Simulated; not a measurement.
# Fe2As2Cr2, LDA with spin-orbit coupling: a self-consistent calculation at fixed positions

Program: an electronic-structure code (development build), plane waves with its own PAW datasets. The cell is a known structure type with other elements put in, at an estimated volume. It was generated, and needn't be a real material.

## Input

Lengths are in Å, energies in eV and positions fractional. Keys for the starting density, mixing and convergence are left out.

```yaml
crystal:
  lattice:
    - [3.84937799, 0.0, 0.0]
    - [0.0, 3.84937799, 0.0]
    - [0.0, 0.0, 6.06221078]
  atoms:
    - { symbol: Fe, position: [0.0, 0.0, 0.0], spin: 4, spin_axis: [0.0, 0.0, 1.0] }
    - { symbol: Fe, position: [0.5, 0.5, 0.0], spin: 4, spin_axis: [0.0, 0.0, 1.0] }
    - { symbol: As, position: [0.5, 0.0, 0.665] }
    - { symbol: As, position: [0.0, 0.5, 0.335] }
    - { symbol: Cr, position: [0.5, 0.0, 0.25], spin: 3, spin_axis: [0.0, 0.0, 1.0] }
    - { symbol: Cr, position: [0.0, 0.5, 0.75], spin: 3, spin_axis: [0.0, 0.0, 1.0] }
kpoints:
  mp_grid: { grid: [5, 5, 3], shift: [0.5, 0.5, 0.0] }
magnetization:
  noncollinear: true
  spin_orbit: true
scf:
  occupations: { method: fermi_dirac }
hamiltonian:
  pseudopotentials: { kind: paw_fr }
  xc: lda
basis:
  ecutwfc: 420
```

## Result

- Free energy: -25032.5308 eV per cell, -4172.0885 eV per atom (its zero depends on the PAW datasets)
- Energy extrapolated to zero smearing: -25032.4069 eV per cell
- Valence electrons: 90
- k-points at the start of the run: 12
- Spin: spinor wavefunctions
- Total spin moment of the cell: about (0.0, 0.0, 1.4) μB

Electrons near each atom are the smooth valence density's integral over a sphere (radii in Å: Fe 1.40, As 1.40, Cr 1.40). The spheres may overlap, only waves up to 11 Å⁻¹ are summed, and the values aren't ionic charges. The spin moments are the program's own, under a smooth weight round each atom that overlaps its neighbours', so an atom can show some of a neighbour's spin and they needn't add up to the total.

| Atom | Electrons | Spin moment (x, y, z), μB |
|---|---|---|
| Fe 1 | 15.85 | 0.00, 0.00, -1.39 |
| Fe 2 | 15.85 | 0.00, 0.00, -1.39 |
| As 3 | 14.08 | 0.00, 0.00, -0.01 |
| As 4 | 14.08 | 0.00, 0.00, -0.01 |
| Cr 5 | 13.49 | 0.00, 0.00, 1.95 |
| Cr 6 | 13.49 | 0.00, 0.00, 1.95 |

Long-wave Fourier components of the smooth valence density, as its integral over the cell times exp(-iG·r), in electrons:

| h k l | d, Å | Re | Im |
|---|---|---|---|
| 0 0 1 | 6.062 | 15.6 | 0.00 |
| 0 1 1 | 3.250 | 0.00 | -1.57 |
| 0 1 -1 | 3.250 | 0.00 | 1.57 |
| 1 0 1 | 3.250 | 0.00 | 1.57 |
| 1 0 -1 | 3.250 | 0.00 | -1.57 |
| 0 0 2 | 3.031 | -5.55 | 0.00 |
| 1 1 0 | 2.722 | -14.7 | 0.00 |
| 1 -1 0 | 2.722 | -14.7 | 0.00 |
| 1 1 1 | 2.483 | 29.0 | 0.00 |
| 1 1 -1 | 2.483 | 29.0 | 0.00 |
| 1 -1 1 | 2.483 | 29.0 | 0.00 |
| 1 -1 -1 | 2.483 | 29.0 | 0.00 |
| 0 1 2 | 2.381 | 0.00 | -14.9 |
| 0 1 -2 | 2.381 | 0.00 | 14.9 |

This state isn't known to be the ground state.
